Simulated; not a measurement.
# Mg2Sn2O6, r2SCAN0: a self-consistent calculation at fixed positions

Program: an electronic-structure code (development build), plane waves with its own PAW datasets. The cell is a known structure type with other elements put in, at an estimated volume. It was generated, and needn't be a real material.

## Input

Lengths are in Å, energies in eV and positions fractional. Keys for the starting density, mixing and convergence are left out.

```yaml
crystal:
  lattice:
    - [2.569481, 4.450472, 0.0]
    - [-2.569481, 4.450472, 0.0]
    - [-2.569481, 1.483487, 4.767917]
  atoms:
    - { symbol: Mg, position: [0.359, 0.282, 0.077] }
    - { symbol: Mg, position: [0.641, 0.718, 0.923] }
    - { symbol: Sn, position: [0.15363, 0.69274, 0.46089] }
    - { symbol: Sn, position: [0.84637, 0.30726, 0.53911] }
    - { symbol: O, position: [0.5606, 0.2231, 0.7308] }
    - { symbol: O, position: [0.2163, 0.8298, 0.7308] }
    - { symbol: O, position: [0.9539, 0.4855, 0.7308] }
    - { symbol: O, position: [0.4394, 0.7769, 0.2692] }
    - { symbol: O, position: [0.7837, 0.1702, 0.2692] }
    - { symbol: O, position: [0.0461, 0.5145, 0.2692] }
kpoints:
  mp_grid: { grid: [3, 3, 2], shift: [0, 0, 0] }
magnetization:
  spin_polarized: false
scf:
  occupations: { method: cold, width: 0.0727 }
hamiltonian:
  pseudopotentials: { kind: paw }
  xc: r2scan0
basis:
  ecutwfc: 500
```

## Result

The hybrid ran on the mesh above. Its free energy and density were then corrected to a 4×5×4 mesh, by adding the change that an r2SCAN run showed between the two meshes.

- Free energy: -19344.7952 eV per cell, -1934.4795 eV per atom (its zero depends on the PAW datasets)
- Valence electrons: 84
- k-points at the start of the run: 10
- Spin: not polarised

Electrons near each atom are the smooth valence density's integral over a sphere (radii in Å: Mg 1.40, Sn 1.40, O 0.95). The spheres may overlap, only waves up to 11 Å⁻¹ are summed, and the values aren't ionic charges.

| Atom | Electrons |
|---|---|
| Mg 1 | 9.25 |
| Mg 2 | 9.25 |
| Sn 3 | 13.39 |
| Sn 4 | 13.39 |
| O 5 | 5.91 |
| O 6 | 5.91 |
| O 7 | 5.91 |
| O 8 | 5.91 |
| O 9 | 5.91 |
| O 10 | 5.91 |

Long-wave Fourier components of the smooth valence density, as its integral over the cell times exp(-iG·r), in electrons:

| h k l | d, Å | Re | Im |
|---|---|---|---|
| 0 0 1 | 4.768 | -9.98 | 0.00 |
| 0 1 1 | 4.250 | 3.92 | 0.00 |
| 1 0 0 | 4.250 | 3.92 | 0.00 |
| 1 1 0 | 4.250 | 3.92 | 0.00 |
| 0 1 0 | 3.779 | -13.3 | 0.00 |
| 1 0 -1 | 3.779 | -13.3 | 0.00 |
| 1 1 1 | 3.779 | -13.3 | 0.00 |
| 1 0 1 | 2.788 | -21.5 | 0.00 |
| 1 1 -1 | 2.788 | -21.5 | 0.00 |
| 0 1 2 | 2.788 | -21.5 | 0.00 |
| 1 -1 -1 | 2.570 | 15.7 | 0.00 |
| 2 1 0 | 2.570 | 15.7 | 0.00 |
| 1 2 1 | 2.570 | 15.7 | 0.00 |
| 0 1 -1 | 2.406 | 3.91 | 0.00 |

This state isn't known to be the ground state.
